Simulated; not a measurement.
# La2Ge4Si2Li, r2SCAN: a self-consistent calculation at fixed positions

Program: an electronic-structure code (development build), plane waves with its own PAW datasets. The cell is strained, with displaced atoms. It was generated, and needn't be a real material.

## Input

Lengths are in Å, energies in eV and positions fractional. Keys for the starting density, mixing and convergence are left out.

```yaml
crystal:
  lattice:
    - [4.198689, 0.003777, 0.010349]
    - [2.089749, -10.577823, -0.112662]
    - [-0.010908, -0.04889, -4.363097]
  atoms:
    - { symbol: La, position: [0.174312, 0.671099, 0.004191] }
    - { symbol: La, position: [0.846073, 0.331853, 0.992731] }
    - { symbol: Ge, position: [0.045051, 0.889798, 0.500257] }
    - { symbol: Ge, position: [0.933847, 0.113584, 0.506857] }
    - { symbol: Ge, position: [0.460284, 0.111, 0.008511] }
    - { symbol: Ge, position: [0.552836, 0.886733, 0.991835] }
    - { symbol: Si, position: [0.289121, 0.427096, 0.496604] }
    - { symbol: Si, position: [0.708721, 0.572341, 0.493259] }
    - { symbol: Li, position: [0.00129, 0.998533, 0.995499] }
kpoints:
  mp_grid: { grid: [5, 2, 4], shift: [0.0, 0.5, 0.5] }
magnetization:
  spin_polarized: false
scf:
  occupations: { method: cold, width: 0.0787 }
  lower_state_search: "off"
hamiltonian:
  pseudopotentials: { kind: paw }
  xc: r2scan
basis:
  ecutwfc: 500
```

## Result

- Free energy: -31227.4006 eV per cell, -3469.7112 eV per atom (its zero depends on the PAW datasets)
- Energy extrapolated to zero smearing: -31227.4002 eV per cell
- Valence electrons: 89
- k-points at the start of the run: 20
- Spin: not polarised

Electrons near each atom are the smooth valence density's integral over a sphere (radii in Å: La 1.40, Ge 1.40, Si 1.40, Li 1.40). The spheres may overlap, only waves up to 11 Å⁻¹ are summed, and the values aren't ionic charges.

| Atom | Electrons |
|---|---|
| La 1 | 8.23 |
| La 2 | 8.23 |
| Ge 3 | 12.96 |
| Ge 4 | 12.96 |
| Ge 5 | 13.00 |
| Ge 6 | 13.01 |
| Si 7 | 3.20 |
| Si 8 | 3.20 |
| Li 9 | 3.67 |

Long-wave Fourier components of the smooth valence density, as its integral over the cell times exp(-iG·r), in electrons:

| h k l | d, Å | Re | Im |
|---|---|---|---|
| 0 1 0 | 10.578 | 27.8 | 0.03 |
| 0 2 0 | 5.289 | 5.50 | 0.18 |
| 0 0 1 | 4.362 | 10.9 | 0.54 |
| 1 0 0 | 4.120 | 7.02 | 1.85 |
| 1 1 0 | 4.117 | 8.01 | 1.41 |
| 0 1 1 | 4.065 | -0.03 | 0.87 |
| 0 1 -1 | 4.001 | 0.09 | -0.09 |
| 1 -1 0 | 3.610 | -7.02 | 1.92 |
| 1 2 0 | 3.605 | -4.92 | 1.64 |
| 0 3 0 | 3.526 | -10.2 | -0.12 |
| 0 2 1 | 3.403 | -5.91 | 0.24 |
| 0 2 -1 | 3.329 | -3.69 | 0.23 |
| 1 0 -1 | 3.009 | -29.5 | -1.27 |
| 1 1 -1 | 2.995 | -30.2 | -1.19 |

This state isn't known to be the ground state.
